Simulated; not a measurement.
# Zn2W2O8, LDA with spin-orbit coupling: a self-consistent calculation at fixed positions

Program: an electronic-structure code (development build), plane waves with its own PAW datasets. The cell is strained, with displaced atoms. It was generated, and needn't be a real material.

## Input

Lengths are in Å, energies in eV and positions fractional. Keys for the starting density, mixing and convergence are left out.

```yaml
crystal:
  lattice:
    - [4.77086329, -0.0139771, 0.05466368]
    - [-0.01703661, 5.88195173, -0.00580952]
    - [0.0020938, -0.00484152, 4.90255495]
  atoms:
    - { symbol: Zn, position: [0.498306, 0.68045281, 0.2394324] }
    - { symbol: Zn, position: [0.50840099, 0.30640295, 0.74496936] }
    - { symbol: W, position: [0.00128094, 0.16947067, 0.26059586] }
    - { symbol: W, position: [0.98204021, 0.82251632, 0.74870775] }
    - { symbol: O, position: [0.23863248, 0.35416563, 0.39084745] }
    - { symbol: O, position: [0.76010988, 0.35921827, 0.10768799] }
    - { symbol: O, position: [0.75756304, 0.63986229, 0.6094867] }
    - { symbol: O, position: [0.23881762, 0.63467039, 0.89581708] }
    - { symbol: O, position: [0.20754302, 0.88660883, 0.48045053] }
    - { symbol: O, position: [0.79935508, 0.89188482, 0.0212972] }
    - { symbol: O, position: [0.79775495, 0.1047722, 0.51791938] }
    - { symbol: O, position: [0.19359698, 0.10495068, 0.97219758] }
kpoints:
  mp_grid: { grid: [4, 3, 4], shift: [0.5, 0.0, 0.5] }
magnetization:
  noncollinear: true
  spin_orbit: true
scf:
  occupations: { method: methfessel_paxton, width: 0.1887 }
hamiltonian:
  pseudopotentials: { kind: paw_fr }
  xc: lda
total_charge: 2
basis:
  ecutwfc: 420
```

## Result

- Free energy: -31254.1113 eV per cell, -2604.5093 eV per atom (its zero depends on the PAW datasets)
- Energy extrapolated to zero smearing: -31254.1036 eV per cell
- Valence electrons: 98
- k-points at the start of the run: 24
- Spin: spinor wavefunctions, with every site's spin moment under 0.01 μB

Electrons near each atom are the smooth valence density's integral over a sphere (radii in Å: Zn 1.40, W 1.40, O 0.95). The spheres may overlap, only waves up to 11 Å⁻¹ are summed, and the values aren't ionic charges.

| Atom | Electrons |
|---|---|
| Zn 1 | 10.88 |
| Zn 2 | 10.86 |
| W 3 | 15.12 |
| W 4 | 15.07 |
| O 5 | 5.73 |
| O 6 | 5.62 |
| O 7 | 5.78 |
| O 8 | 5.58 |
| O 9 | 5.79 |
| O 10 | 5.93 |
| O 11 | 5.97 |
| O 12 | 5.79 |

Long-wave Fourier components of the smooth valence density, as its integral over the cell times exp(-iG·r), in electrons:

| h k l | d, Å | Re | Im |
|---|---|---|---|
| 0 1 0 | 5.882 | 5.47 | -0.02 |
| 0 0 1 | 4.902 | -0.34 | 0.11 |
| 1 0 0 | 4.771 | 8.25 | 1.49 |
| 0 1 -1 | 3.769 | 5.83 | 0.87 |
| 0 1 1 | 3.762 | -7.19 | 1.53 |
| 1 -1 0 | 3.716 | 19.2 | 0.17 |
| 1 1 0 | 3.695 | 18.4 | 0.57 |
| 1 0 1 | 3.439 | -1.86 | 0.07 |
| 1 0 -1 | 3.399 | 0.96 | 0.05 |
| 1 -1 1 | 2.976 | 27.9 | 0.21 |
| 1 1 1 | 2.962 | -27.4 | -1.62 |
| 1 -1 -1 | 2.946 | -27.5 | 0.78 |
| 0 2 0 | 2.941 | -19.2 | -1.35 |
| 1 1 -1 | 2.939 | 27.8 | 1.19 |

A later search on this cell and these settings reached a state 8.3 meV per atom lower, so the state above isn't the ground state.
